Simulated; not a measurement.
# Si2Os2Th, r2SCAN0: a self-consistent calculation at fixed positions

Program: an electronic-structure code (development build), plane waves with its own PAW datasets. The cell is a known structure type with other elements put in, then strained and with its atoms displaced. It was generated, and needn't be a real material.

## Input

Lengths are in Å, energies in eV and positions fractional. Keys for the starting density, mixing and convergence are left out.

```yaml
crystal:
  lattice:
    - [-0.017155, 3.974719, -0.009252]
    - [3.999733, -0.017155, -0.007928]
    - [2.0019, 1.991166, -5.2869]
  atoms:
    - { symbol: Si, position: [0.379768, 0.416781, 0.22888] }
    - { symbol: Si, position: [0.606907, 0.615494, 0.773445] }
    - { symbol: Os, position: [0.746741, 0.292252, 0.478608] }
    - { symbol: Os, position: [0.301915, 0.757342, 0.476475] }
    - { symbol: Th, position: [0.018616, 0.989008, 0.016769] }
kpoints:
  mp_grid: { grid: [3, 3, 2], shift: [0, 0, 0] }
magnetization:
  spin_polarized: false
scf:
  occupations: { method: gaussian, width: 0.0283 }
hamiltonian:
  pseudopotentials: { kind: paw }
  xc: r2scan0
basis:
  ecutwfc: 500
```

## Result

The hybrid ran on the mesh above. Its free energy and density were then corrected to a 5×5×4 mesh, by adding the change that an r2SCAN run showed between the two meshes.

- Free energy: -37308.9735 eV per cell, -7461.7947 eV per atom (its zero depends on the PAW datasets)
- Valence electrons: 52
- k-points at the start of the run: 10
- Spin: not polarised

Electrons near each atom are the smooth valence density's integral over a sphere (radii in Å: Si 1.40, Os 1.40, Th 1.40). The spheres may overlap, only waves up to 11 Å⁻¹ are summed, and the values aren't ionic charges.

| Atom | Electrons |
|---|---|
| Si 1 | 4.37 |
| Si 2 | 3.90 |
| Os 3 | 15.22 |
| Os 4 | 15.24 |
| Th 5 | 8.58 |

Long-wave Fourier components of the smooth valence density, as its integral over the cell times exp(-iG·r), in electrons:

| h k l | d, Å | Re | Im |
|---|---|---|---|
| 0 0 1 | 5.278 | -17.5 | -4.63 |
| 0 1 1 | 3.745 | 5.72 | 0.05 |
| 0 1 0 | 3.735 | 0.27 | 1.08 |
| 1 0 1 | 3.725 | 6.40 | -1.37 |
| 1 0 0 | 3.714 | -0.95 | -0.20 |
| 1 -1 0 | 2.832 | -11.5 | -0.36 |
| 1 1 1 | 2.807 | -11.8 | 2.25 |
| 0 1 2 | 2.647 | 1.70 | -0.76 |
| 1 0 2 | 2.641 | 0.87 | -1.23 |
| 0 0 2 | 2.639 | 16.2 | 3.83 |
| 0 1 -1 | 2.637 | 4.92 | -0.06 |
| 1 0 -1 | 2.628 | 6.17 | -0.84 |
| 1 -1 1 | 2.496 | 16.3 | 1.39 |
| 1 -1 -1 | 2.495 | 16.2 | -2.12 |

This state isn't known to be the ground state.
